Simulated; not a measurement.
# TbO3BrBi2, PBE: a self-consistent calculation at fixed positions

Program: an electronic-structure code (development build), plane waves with its own PAW datasets. The cell is a crystal's, with a point defect. It was generated, and needn't be a real material.

## Input

Lengths are in Å, energies in eV and positions fractional. Keys for the starting density, mixing and convergence are left out.

```yaml
crystal:
  lattice:
    - [3.990605, 0.002478, -0.032072]
    - [0.002478, 4.05163, -0.006747]
    - [-0.075691, -0.015923, 9.320579]
  atoms:
    - { symbol: Tb, position: [0.991166, 0.988372, 0.995324] }
    - { symbol: O, position: [0.510044, 0.021707, 0.838768] }
    - { symbol: O, position: [0.012294, 0.499325, 0.850776] }
    - { symbol: O, position: [0.986998, 0.478342, 0.145718] }
    - { symbol: Br, position: [0.985235, 0.001513, 0.502291] }
    - { symbol: Bi, position: [0.516425, 0.503341, 0.737665] }
    - { symbol: Bi, position: [0.522589, 0.51415, 0.273724] }
kpoints:
  mp_grid: { grid: [5, 5, 2], shift: [0.0, 0.0, 0.0] }
magnetization:
  spin_polarized: false
scf:
  occupations: { method: fermi_dirac }
  lower_state_search: "off"
hamiltonian:
  pseudopotentials: { kind: paw }
  xc: pbe
basis:
  ecutwfc: 420
```

## Result

- Free energy: -39220.9136 eV per cell, -5602.9877 eV per atom (its zero depends on the PAW datasets)
- Energy extrapolated to zero smearing: -39220.5103 eV per cell
- Valence electrons: 74
- k-points at the start of the run: 26
- Spin: not polarised

Electrons near each atom are the smooth valence density's integral over a sphere (radii in Å: Tb 1.40, O 0.95, Br 1.40, Bi 1.40). The spheres may overlap, only waves up to 11 Å⁻¹ are summed, and the values aren't ionic charges.

| Atom | Electrons |
|---|---|
| Tb 1 | 16.80 |
| O 2 | 5.66 |
| O 3 | 5.66 |
| O 4 | 5.59 |
| Br 5 | 6.02 |
| Bi 6 | 12.70 |
| Bi 7 | 12.62 |

Long-wave Fourier components of the smooth valence density, as its integral over the cell times exp(-iG·r), in electrons:

| h k l | d, Å | Re | Im |
|---|---|---|---|
| 0 0 1 | 9.320 | 18.3 | 5.75 |
| 0 0 2 | 4.660 | -6.96 | 7.08 |
| 0 1 0 | 4.052 | -6.83 | 0.66 |
| 1 0 0 | 3.990 | 3.51 | 3.95 |
| 0 1 -1 | 3.720 | 7.52 | -4.34 |
| 0 1 1 | 3.711 | 8.81 | 4.51 |
| 1 0 -1 | 3.690 | 14.3 | 3.99 |
| 1 0 1 | 3.647 | 15.6 | -3.39 |
| 0 0 3 | 3.107 | 1.04 | 0.87 |
| 0 1 -2 | 3.063 | 30.9 | -3.23 |
| 1 0 -2 | 3.055 | 29.5 | 3.51 |
| 0 1 2 | 3.052 | 30.4 | 4.06 |
| 1 0 2 | 3.007 | 29.5 | -5.55 |
| 1 1 0 | 2.845 | 15.2 | -0.72 |

This state isn't known to be the ground state.
